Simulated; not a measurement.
# Fe2O6La2, r2SCAN: a self-consistent calculation at fixed positions

Program: an electronic-structure code (development build), plane waves with its own PAW datasets. The cell is a slab in vacuum. It was generated, and needn't be a real material.

## Input

Lengths are in Å, energies in eV and positions fractional. Keys for the starting density, mixing and convergence are left out.

```yaml
crystal:
  lattice:
    - [3.936898, 0.0, 0.0]
    - [-0.092296, 3.862609, 0.0]
    - [0.0, 0.0, 16.637877]
  atoms:
    - { symbol: Fe, position: [0.550865, 0.472768, 0.164139], spin: 4.0 }
    - { symbol: Fe, position: [0.495886, 0.446655, 0.413712], spin: -4.0 }
    - { symbol: O, position: [0.036029, 0.477926, 0.17218] }
    - { symbol: O, position: [0.090747, 0.416526, 0.407846] }
    - { symbol: O, position: [0.549056, 0.000342, 0.179894] }
    - { symbol: O, position: [0.498455, 0.935648, 0.421656] }
    - { symbol: O, position: [0.490789, 0.546829, 0.057013] }
    - { symbol: O, position: [0.487715, 0.423077, 0.277099] }
    - { symbol: La, position: [0.990456, 0.036865, 0.055033] }
    - { symbol: La, position: [0.014391, 0.941386, 0.291851] }
kpoints:
  mp_grid: { grid: [5, 5, 1], shift: [0.0, 0.5, 0.0] }
magnetization:
  spin_polarized: true
scf:
  occupations: { method: fermi_dirac }
hamiltonian:
  pseudopotentials: { kind: paw }
  xc: r2scan
basis:
  ecutwfc: 500
```

## Result

- Free energy: -24918.0780 eV per cell, -2491.8078 eV per atom (its zero depends on the PAW datasets)
- Energy extrapolated to zero smearing: -24918.0222 eV per cell
- Valence electrons: 90
- k-points at the start of the run: 13
- Spin: collinear
- Total spin moment of the cell: about -0.4 μB

Electrons near each atom are the smooth valence density's integral over a sphere (radii in Å: Fe 1.40, O 0.95, La 1.40). The spheres may overlap, only waves up to 11 Å⁻¹ are summed, and the values aren't ionic charges. The spin moments are the program's own, from other spheres that don't overlap.

| Atom | Electrons | Spin moment, μB |
|---|---|---|
| Fe 1 | 16.86 | 3.21 |
| Fe 2 | 16.57 | -2.93 |
| O 3 | 5.73 | 0.12 |
| O 4 | 5.81 | -0.22 |
| O 5 | 5.75 | 0.13 |
| O 6 | 5.65 | -0.18 |
| O 7 | 5.69 | 0.09 |
| O 8 | 5.69 | -0.07 |
| La 9 | 8.08 | -0.06 |
| La 10 | 8.03 | 0.00 |

Long-wave Fourier components of the smooth valence density, as its integral over the cell times exp(-iG·r), in electrons:

| h k l | d, Å | Re | Im |
|---|---|---|---|
| 0 0 1 | 16.638 | 1.34 | -60.1 |
| 0 0 2 | 8.319 | -3.50 | -2.36 |
| 0 0 3 | 5.546 | -9.23 | -25.2 |
| 0 0 4 | 4.160 | -14.1 | 20.3 |
| 1 0 0 | 3.936 | -24.4 | 0.33 |
| 0 1 0 | 3.863 | -22.7 | -7.63 |
| 1 0 1 | 3.830 | 6.67 | 21.4 |
| 1 0 -1 | 3.830 | 4.25 | -11.3 |
| 0 1 1 | 3.763 | -2.62 | 18.5 |
| 0 1 -1 | 3.763 | 8.08 | -13.6 |
| 1 0 2 | 3.558 | 6.28 | -3.01 |
| 1 0 -2 | 3.558 | -7.37 | -2.28 |
| 0 1 2 | 3.503 | 2.77 | 1.90 |
| 0 1 -2 | 3.503 | -0.81 | -0.98 |

This state isn't known to be the ground state.
